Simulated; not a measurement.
# Cd2Rh4O8, r2SCAN: a self-consistent calculation at fixed positions

Program: an electronic-structure code (development build), plane waves with its own PAW datasets. The cell is strained, with displaced atoms. It was generated, and needn't be a real material.

## Input

Lengths are in Å, energies in eV and positions fractional. Keys for the starting density, mixing and convergence are left out.

```yaml
crystal:
  lattice:
    - [0.164944, 4.692599, 4.613336]
    - [4.593018, 0.205944, 4.572336]
    - [4.534455, 4.593036, 0.264507]
  atoms:
    - { symbol: Cd, position: [0.992516, 0.999069, 0.003007] }
    - { symbol: Cd, position: [0.258364, 0.244298, 0.248574] }
    - { symbol: Rh, position: [0.631445, 0.623151, 0.625006] }
    - { symbol: Rh, position: [0.121002, 0.624182, 0.630751] }
    - { symbol: Rh, position: [0.623911, 0.62674, 0.127139] }
    - { symbol: Rh, position: [0.626621, 0.124785, 0.62164] }
    - { symbol: O, position: [0.386652, 0.389144, 0.394544] }
    - { symbol: O, position: [0.421297, 0.854817, 0.858838] }
    - { symbol: O, position: [0.388582, 0.397677, 0.823684] }
    - { symbol: O, position: [0.858722, 0.425388, 0.858489] }
    - { symbol: O, position: [0.818405, 0.393047, 0.395241] }
    - { symbol: O, position: [0.860499, 0.861435, 0.859236] }
    - { symbol: O, position: [0.394713, 0.816735, 0.390801] }
    - { symbol: O, position: [0.873004, 0.844806, 0.425996] }
kpoints:
  mp_grid: { grid: [4, 4, 4], shift: [0.0, 0.0, 0.5] }
magnetization:
  spin_polarized: false
scf:
  occupations: { method: fermi_dirac }
  lower_state_search: "off"
hamiltonian:
  pseudopotentials: { kind: paw }
  xc: r2scan
basis:
  ecutwfc: 500
```

## Result

- Free energy: -46739.0757 eV per cell, -3338.5054 eV per atom (its zero depends on the PAW datasets)
- Energy extrapolated to zero smearing: -46739.0739 eV per cell
- Valence electrons: 156
- k-points at the start of the run: 32
- Spin: not polarised

Electrons near each atom are the smooth valence density's integral over a sphere (radii in Å: Cd 1.40, Rh 1.40, O 0.95). The spheres may overlap, only waves up to 11 Å⁻¹ are summed, and the values aren't ionic charges.

| Atom | Electrons |
|---|---|
| Cd 1 | 18.73 |
| Cd 2 | 18.69 |
| Rh 3 | 16.27 |
| Rh 4 | 16.38 |
| Rh 5 | 16.36 |
| Rh 6 | 16.26 |
| O 7 | 5.63 |
| O 8 | 5.64 |
| O 9 | 5.65 |
| O 10 | 5.66 |
| O 11 | 5.65 |
| O 12 | 5.64 |
| O 13 | 5.66 |
| O 14 | 5.67 |

Long-wave Fourier components of the smooth valence density, as its integral over the cell times exp(-iG·r), in electrons:

| h k l | d, Å | Re | Im |
|---|---|---|---|
| 1 1 1 | 5.433 | -7.46 | -7.39 |
| 1 0 0 | 5.173 | -7.64 | 8.78 |
| 0 1 0 | 5.114 | -7.97 | 8.41 |
| 0 0 1 | 5.022 | -7.68 | 7.59 |
| 1 0 1 | 4.531 | -0.20 | 1.36 |
| 0 1 1 | 4.476 | 0.52 | -0.97 |
| 1 1 0 | 4.449 | -0.14 | 1.23 |
| 2 1 1 | 3.287 | 29.7 | -0.18 |
| 1 2 1 | 3.235 | 29.6 | 0.80 |
| 1 1 2 | 3.219 | 29.5 | 1.34 |
| 1 -1 0 | 3.151 | 29.3 | -1.49 |
| 1 0 -1 | 3.081 | 28.7 | -1.58 |
| 0 1 -1 | 3.073 | 29.1 | 1.36 |
| 2 1 2 | 2.807 | 23.7 | -25.5 |

This state isn't known to be the ground state.
